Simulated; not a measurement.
# F6ReK2, r2SCAN: a self-consistent calculation at fixed positions

Program: an electronic-structure code (development build), plane waves with its own PAW datasets. The cell matches entry 2106284 of the Crystallography Open Database, at 1.006 times its volume per atom.

## Input

Lengths are in Å, energies in eV and positions fractional. Keys for the starting density, mixing and convergence are left out.

```yaml
crystal:
  lattice:
    - [2.944859, 5.100642, 0.0]
    - [-2.944859, 5.100642, 0.0]
    - [0.0, 0.0, 4.619406]
  atoms:
    - { symbol: F, position: [0.1617, 0.6766, 0.7724] }
    - { symbol: F, position: [0.1617, 0.1617, 0.7724] }
    - { symbol: F, position: [0.6766, 0.1617, 0.7724] }
    - { symbol: F, position: [0.8383, 0.3234, 0.2276] }
    - { symbol: F, position: [0.3234, 0.8383, 0.2276] }
    - { symbol: F, position: [0.8383, 0.8383, 0.2276] }
    - { symbol: Re, position: [0.0, 0.0, 0.0] }
    - { symbol: K, position: [0.3333, 0.3334, 0.3007] }
    - { symbol: K, position: [0.6667, 0.6666, 0.6993] }
kpoints:
  mp_grid: { grid: [4, 4, 4], shift: [0.0, 0.0, 0.0] }
magnetization:
  spin_polarized: false
scf:
  occupations: { method: fermi_dirac }
  lower_state_search: "off"
hamiltonian:
  pseudopotentials: { kind: paw }
  xc: r2scan
basis:
  ecutwfc: 500
```

## Result

- Free energy: -18830.1897 eV per cell, -2092.2433 eV per atom (its zero depends on the PAW datasets)
- Energy extrapolated to zero smearing: -18829.9913 eV per cell
- Valence electrons: 75
- k-points at the start of the run: 24
- Spin: not polarised

Electrons near each atom are the smooth valence density's integral over a sphere (radii in Å: F 0.96, Re 1.40, K 1.40). The spheres may overlap, only waves up to 11 Å⁻¹ are summed, and the values aren't ionic charges.

| Atom | Electrons |
|---|---|
| F 1 | 6.75 |
| F 2 | 6.75 |
| F 3 | 6.75 |
| F 4 | 6.75 |
| F 5 | 6.75 |
| F 6 | 6.75 |
| Re 7 | 14.16 |
| K 8 | 7.80 |
| K 9 | 7.80 |

Long-wave Fourier components of the smooth valence density, as its integral over the cell times exp(-iG·r), in electrons:

| h k l | d, Å | Re | Im |
|---|---|---|---|
| 0 1 0 | 5.101 | 12.5 | 0.00 |
| 1 0 0 | 5.101 | 12.5 | 0.00 |
| 1 1 0 | 5.101 | 12.5 | 0.00 |
| 0 0 1 | 4.619 | 12.2 | 0.00 |
| 0 1 1 | 3.424 | 11.9 | 0.00 |
| 0 1 -1 | 3.424 | 11.7 | 0.00 |
| 1 0 1 | 3.424 | 11.9 | 0.00 |
| 1 0 -1 | 3.424 | 11.7 | 0.00 |
| 1 1 1 | 3.424 | 11.7 | 0.00 |
| 1 1 -1 | 3.424 | 11.9 | 0.00 |
| 1 2 0 | 2.945 | 7.05 | 0.00 |
| 1 -1 0 | 2.945 | 7.05 | 0.00 |
| 2 1 0 | 2.945 | 7.05 | 0.00 |
| 0 2 0 | 2.550 | -12.4 | 0.00 |

This state isn't known to be the ground state.
